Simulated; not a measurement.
# CrSr7F16, r2SCAN: a self-consistent calculation at fixed positions

Program: an electronic-structure code (development build), plane waves with its own PAW datasets. The cell is a crystal's, with a point defect. It was generated, and needn't be a real material.

## Input

Lengths are in Å, energies in eV and positions fractional. Keys for the starting density, mixing and convergence are left out.

```yaml
crystal:
  lattice:
    - [0.0, 5.81833455, 5.81833455]
    - [5.81833455, 0.0, 5.81833455]
    - [5.81833455, 5.81833455, 0.0]
  atoms:
    - { symbol: Cr, position: [0.0, 0.0, 0.0], spin: 2.0 }
    - { symbol: Sr, position: [0.0, 0.0, 0.5] }
    - { symbol: Sr, position: [0.0, 0.5, 0.0] }
    - { symbol: Sr, position: [0.0, 0.5, 0.5] }
    - { symbol: Sr, position: [0.5, 0.0, 0.0] }
    - { symbol: Sr, position: [0.5, 0.0, 0.5] }
    - { symbol: Sr, position: [0.5, 0.5, 0.0] }
    - { symbol: Sr, position: [0.5, 0.5, 0.5] }
    - { symbol: F, position: [0.125, 0.125, 0.125] }
    - { symbol: F, position: [0.125, 0.125, 0.625] }
    - { symbol: F, position: [0.125, 0.625, 0.125] }
    - { symbol: F, position: [0.125, 0.625, 0.625] }
    - { symbol: F, position: [0.625, 0.125, 0.125] }
    - { symbol: F, position: [0.625, 0.125, 0.625] }
    - { symbol: F, position: [0.625, 0.625, 0.125] }
    - { symbol: F, position: [0.625, 0.625, 0.625] }
    - { symbol: F, position: [0.375, 0.375, 0.375] }
    - { symbol: F, position: [0.375, 0.375, 0.875] }
    - { symbol: F, position: [0.375, 0.875, 0.375] }
    - { symbol: F, position: [0.375, 0.875, 0.875] }
    - { symbol: F, position: [0.875, 0.375, 0.375] }
    - { symbol: F, position: [0.875, 0.375, 0.875] }
    - { symbol: F, position: [0.875, 0.875, 0.375] }
    - { symbol: F, position: [0.875, 0.875, 0.875] }
kpoints:
  mp_grid: { grid: [3, 3, 3], shift: [0.0, 0.0, 0.0] }
magnetization:
  spin_polarized: true
scf:
  occupations: { method: fermi_dirac, width: 0.0206 }
hamiltonian:
  pseudopotentials: { kind: paw }
  xc: r2scan
basis:
  ecutwfc: 500
total_charge: 2
```

## Result

- Free energy: -41279.3232 eV per cell, -1719.9718 eV per atom (its zero depends on the PAW datasets)
- Energy extrapolated to zero smearing: -41279.3202 eV per cell
- Valence electrons: 194
- k-points at the start of the run: 4
- Spin: collinear
- Total spin moment of the cell: about 2.0 μB

Electrons near each atom are the smooth valence density's integral over a sphere (radii in Å: Cr 1.40, Sr 1.40, F 0.96). The spheres may overlap, only waves up to 11 Å⁻¹ are summed, and the values aren't ionic charges. The spin moments are the program's own, from other spheres that don't overlap.

| Atom | Electrons | Spin moment, μB |
|---|---|---|
| Cr 1 | 12.04 | 3.20 |
| Sr 2 | 8.00 | 0.00 |
| Sr 3 | 8.00 | 0.00 |
| Sr 4 | 8.00 | 0.00 |
| Sr 5 | 8.00 | 0.00 |
| Sr 6 | 8.00 | 0.00 |
| Sr 7 | 8.00 | 0.00 |
| Sr 8 | 8.00 | 0.00 |
| F 9 | 6.66 | -0.13 |
| F 10 | 6.66 | -0.13 |
| F 11 | 6.66 | -0.13 |
| F 12 | 6.71 | -0.07 |
| F 13 | 6.66 | -0.13 |
| F 14 | 6.71 | -0.07 |
| F 15 | 6.71 | -0.07 |
| F 16 | 6.71 | -0.07 |
| F 17 | 6.71 | -0.07 |
| F 18 | 6.71 | -0.07 |
| F 19 | 6.71 | -0.07 |
| F 20 | 6.66 | -0.13 |
| F 21 | 6.71 | -0.07 |
| F 22 | 6.66 | -0.13 |
| F 23 | 6.66 | -0.13 |
| F 24 | 6.66 | -0.13 |

Long-wave Fourier components of the smooth valence density, as its integral over the cell times exp(-iG·r), in electrons:

| h k l | d, Å | Re | Im |
|---|---|---|---|
| 0 0 1 | 6.718 | 3.97 | 0.00 |
| 0 1 0 | 6.718 | 3.97 | 0.00 |
| 1 0 0 | 6.718 | 3.97 | 0.00 |
| 1 1 1 | 6.718 | 3.97 | 0.00 |
| 0 1 1 | 5.818 | 4.22 | 0.00 |
| 1 0 1 | 5.818 | 4.22 | 0.00 |
| 1 1 0 | 5.818 | 4.22 | 0.00 |
| 1 2 1 | 4.114 | 4.22 | 0.00 |
| 2 1 1 | 4.114 | 4.22 | 0.00 |
| 0 1 -1 | 4.114 | 4.22 | 0.00 |
| 1 0 -1 | 4.114 | 4.22 | 0.00 |
| 1 1 2 | 4.114 | 4.22 | 0.00 |
| 1 -1 0 | 4.114 | 4.22 | 0.00 |
| 0 1 2 | 3.509 | 4.50 | 0.00 |

This state isn't known to be the ground state.
